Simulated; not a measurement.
# Cs2Pb2F6, PBE: a self-consistent calculation at fixed positions

Program: an electronic-structure code (development build), plane waves with its own PAW datasets. The cell is strained, with displaced atoms. It was generated, and needn't be a real material.

## Input

Lengths are in Å, energies in eV and positions fractional. Keys for the starting density, mixing and convergence are left out.

```yaml
crystal:
  lattice:
    - [3.441766, 1.756469, 5.301537]
    - [-3.451294, 1.808748, 5.288371]
    - [0.040511, -3.958733, 5.439761]
  atoms:
    - { symbol: Cs, position: [0.240248, 0.255368, 0.22165] }
    - { symbol: Cs, position: [0.76303, 0.745468, 0.731266] }
    - { symbol: Pb, position: [0.003747, 0.99735, 0.978402] }
    - { symbol: Pb, position: [0.479816, 0.500352, 0.500731] }
    - { symbol: F, position: [0.788821, 0.671575, 0.277265] }
    - { symbol: F, position: [0.277006, 0.794701, 0.679794] }
    - { symbol: F, position: [0.690385, 0.279851, 0.781732] }
    - { symbol: F, position: [0.765657, 0.166613, 0.303875] }
    - { symbol: F, position: [0.193183, 0.280306, 0.781699] }
    - { symbol: F, position: [0.27408, 0.795054, 0.177856] }
kpoints:
  mp_grid: { grid: [4, 3, 4], shift: [0.5, 0.5, 0.0] }
magnetization:
  spin_polarized: false
scf:
  occupations: { method: fermi_dirac }
  lower_state_search: "off"
hamiltonian:
  pseudopotentials: { kind: paw }
  xc: pbe
basis:
  ecutwfc: 420
```

## Result

- Free energy: -40012.4932 eV per cell, -4001.2493 eV per atom (its zero depends on the PAW datasets)
- Energy extrapolated to zero smearing: -40012.4932 eV per cell
- Valence electrons: 88
- k-points at the start of the run: 24
- Spin: not polarised

Electrons near each atom are the smooth valence density's integral over a sphere (radii in Å: Cs 1.40, Pb 1.40, F 0.96). The spheres may overlap, only waves up to 11 Å⁻¹ are summed, and the values aren't ionic charges.

| Atom | Electrons |
|---|---|
| Cs 1 | 6.70 |
| Cs 2 | 6.70 |
| Pb 3 | 11.91 |
| Pb 4 | 11.90 |
| F 5 | 6.70 |
| F 6 | 6.69 |
| F 7 | 6.67 |
| F 8 | 6.67 |
| F 9 | 6.72 |
| F 10 | 6.68 |

Long-wave Fourier components of the smooth valence density, as the integral over the cell of the density times exp(-iG·r), in electrons:

| h k l | d, Å | Re | Im |
|---|---|---|---|
| 0 1 0 | 5.525 | 1.02 | 0.02 |
| 0 0 1 | 5.487 | -0.37 | 1.77 |
| 1 0 0 | 5.470 | 1.00 | -1.69 |
| 1 1 1 | 5.338 | -0.74 | 0.00 |
| 1 0 1 | 4.842 | 21.6 | -4.75 |
| 0 1 1 | 4.785 | 21.4 | -4.07 |
| 1 1 0 | 4.557 | 20.8 | -2.90 |
| 1 -1 0 | 3.446 | 12.3 | -1.34 |
| 0 1 -1 | 3.366 | 11.4 | -1.27 |
| 1 1 2 | 3.362 | 12.8 | 0.98 |
| 1 0 -1 | 3.322 | 11.9 | -2.19 |
| 1 2 1 | 3.278 | 13.6 | -2.99 |
| 2 1 1 | 3.273 | 12.0 | 0.58 |
| 1 -1 1 | 2.939 | 0.90 | -0.41 |

This state isn't known to be the ground state.
